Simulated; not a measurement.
# F6TiRb2K, r2SCAN: a self-consistent calculation at fixed positions

Program: an electronic-structure code (development build), plane waves with its own PAW datasets. The cell matches entry 1540114 of the Crystallography Open Database, at 1.017 times its volume per atom.

## Input

Lengths are in Å, energies in eV and positions fractional. Keys for the starting density, mixing and convergence are left out.

```yaml
crystal:
  lattice:
    - [0.0, 4.479698, 4.479698]
    - [4.479698, 0.0, 4.479698]
    - [4.479698, 4.479698, 0.0]
  atoms:
    - { symbol: F, position: [0.7807, 0.2193, 0.2193] }
    - { symbol: F, position: [0.2193, 0.7807, 0.2193] }
    - { symbol: F, position: [0.2193, 0.7807, 0.7807] }
    - { symbol: F, position: [0.7807, 0.2193, 0.7807] }
    - { symbol: F, position: [0.2193, 0.2193, 0.7807] }
    - { symbol: F, position: [0.7807, 0.7807, 0.2193] }
    - { symbol: Ti, position: [0.0, 0.0, 0.0] }
    - { symbol: Rb, position: [0.25, 0.25, 0.25] }
    - { symbol: Rb, position: [0.75, 0.75, 0.75] }
    - { symbol: K, position: [0.5, 0.5, 0.5] }
kpoints:
  mp_grid: { grid: [4, 4, 4], shift: [0.0, 0.0, 0.0] }
magnetization:
  spin_polarized: false
scf:
  occupations: { method: fermi_dirac }
  lower_state_search: "off"
hamiltonian:
  pseudopotentials: { kind: paw }
  xc: r2scan
basis:
  ecutwfc: 500
```

## Result

- Free energy: -15476.8235 eV per cell, -1547.6823 eV per atom (its zero depends on the PAW datasets)
- Energy extrapolated to zero smearing: -15476.6901 eV per cell
- Valence electrons: 81
- k-points at the start of the run: 8
- Spin: not polarised

Electrons near each atom are the smooth valence density's integral over a sphere (radii in Å: F 0.96, Ti 1.40, Rb 1.40, K 1.40). The spheres may overlap, only waves up to 11 Å⁻¹ are summed, and the values aren't ionic charges.

| Atom | Electrons |
|---|---|
| F 1 | 6.75 |
| F 2 | 6.75 |
| F 3 | 6.75 |
| F 4 | 6.75 |
| F 5 | 6.75 |
| F 6 | 6.75 |
| Ti 7 | 11.66 |
| Rb 8 | 7.45 |
| Rb 9 | 7.45 |
| K 10 | 7.92 |

Long-wave Fourier components of the smooth valence density, as its integral over the cell times exp(-iG·r), in electrons:

| h k l | d, Å | Re | Im |
|---|---|---|---|
| 0 0 1 | 5.173 | 10.1 | 0.00 |
| 0 1 0 | 5.173 | 10.1 | 0.00 |
| 1 0 0 | 5.173 | 10.1 | 0.00 |
| 1 1 1 | 5.173 | 10.1 | 0.00 |
| 0 1 1 | 4.480 | 17.4 | 0.00 |
| 1 0 1 | 4.480 | 17.4 | 0.00 |
| 1 1 0 | 4.480 | 17.4 | 0.00 |
| 0 1 -1 | 3.168 | 12.0 | 0.00 |
| 1 0 -1 | 3.168 | 12.0 | 0.00 |
| 1 1 2 | 3.168 | 12.0 | 0.00 |
| 1 2 1 | 3.168 | 12.0 | 0.00 |
| 1 -1 0 | 3.168 | 12.0 | 0.00 |
| 2 1 1 | 3.168 | 12.0 | 0.00 |
| 0 1 2 | 2.701 | 0.33 | 0.00 |

This state isn't known to be the ground state.
